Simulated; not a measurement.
# Te4CdAl2, r2SCAN: a self-consistent calculation at fixed positions

Program: an electronic-structure code (development build), plane waves with its own PAW datasets. The cell is a known structure type with other elements put in, at an estimated volume, with no exact symmetry. It was generated, and needn't be a real material.

## Input

Lengths are in Å, energies in eV and positions fractional. Keys for the starting density, mixing and convergence are left out.

```yaml
crystal:
  lattice:
    - [-0.05745685, 5.84144904, 0.15696589]
    - [5.86764099, -0.05745685, -0.05302135]
    - [2.95894211, 2.73257576, -6.0340926]
  atoms:
    - { symbol: Te, position: [0.377597, 0.372495, 0.750616] }
    - { symbol: Te, position: [0.623127, 0.123452, 0.256289] }
    - { symbol: Te, position: [0.879767, 0.877925, 0.74585] }
    - { symbol: Te, position: [0.125505, 0.62388, 0.249252] }
    - { symbol: Cd, position: [0.004516, 0.001127, 0.000965] }
    - { symbol: Al, position: [0.745313, 0.242398, 0.50912] }
    - { symbol: Al, position: [0.494581, 0.507444, 0.003043] }
kpoints:
  mp_grid: { grid: [4, 4, 3], shift: [0.0, 0.0, 0.5] }
magnetization:
  spin_polarized: false
scf:
  occupations: { method: fermi_dirac }
  lower_state_search: "off"
hamiltonian:
  pseudopotentials: { kind: paw }
  xc: r2scan
basis:
  ecutwfc: 500
```

## Result

- Free energy: -37330.9571 eV per cell, -5332.9939 eV per atom (its zero depends on the PAW datasets)
- Energy extrapolated to zero smearing: -37330.9571 eV per cell
- Valence electrons: 90
- k-points at the start of the run: 26
- Spin: not polarised

Electrons near each atom are the smooth valence density's integral over a sphere (radii in Å: Te 1.40, Cd 1.40, Al 1.40). The spheres may overlap, only waves up to 11 Å⁻¹ are summed, and the values aren't ionic charges.

| Atom | Electrons |
|---|---|
| Te 1 | 14.33 |
| Te 2 | 14.31 |
| Te 3 | 14.36 |
| Te 4 | 14.33 |
| Cd 5 | 19.11 |
| Al 6 | 2.23 |
| Al 7 | 2.16 |

Long-wave Fourier components of the smooth valence density, as the integral over the cell of the density times exp(-iG·r), in electrons:

| h k l | d, Å | Re | Im |
|---|---|---|---|
| 0 0 1 | 6.079 | 17.0 | -0.04 |
| 1 0 0 | 5.372 | 15.6 | 0.81 |
| 0 1 1 | 5.319 | 15.3 | 1.91 |
| 0 1 0 | 5.248 | 16.0 | -1.94 |
| 1 0 1 | 5.155 | 15.6 | -2.59 |
| 1 -1 0 | 4.176 | 15.8 | -0.64 |
| 1 1 1 | 4.098 | 15.7 | -0.52 |
| 1 -1 -1 | 3.526 | 16.0 | -43.1 |
| 1 1 0 | 3.438 | 16.4 | 41.7 |
| 1 0 -1 | 3.414 | 14.0 | -1.69 |
| 1 -1 1 | 3.365 | 16.5 | 41.0 |
| 0 1 2 | 3.361 | 14.6 | -0.34 |
| 1 1 2 | 3.359 | 15.3 | -42.1 |
| 0 1 -1 | 3.308 | 12.8 | 0.39 |

This state isn't known to be the ground state.
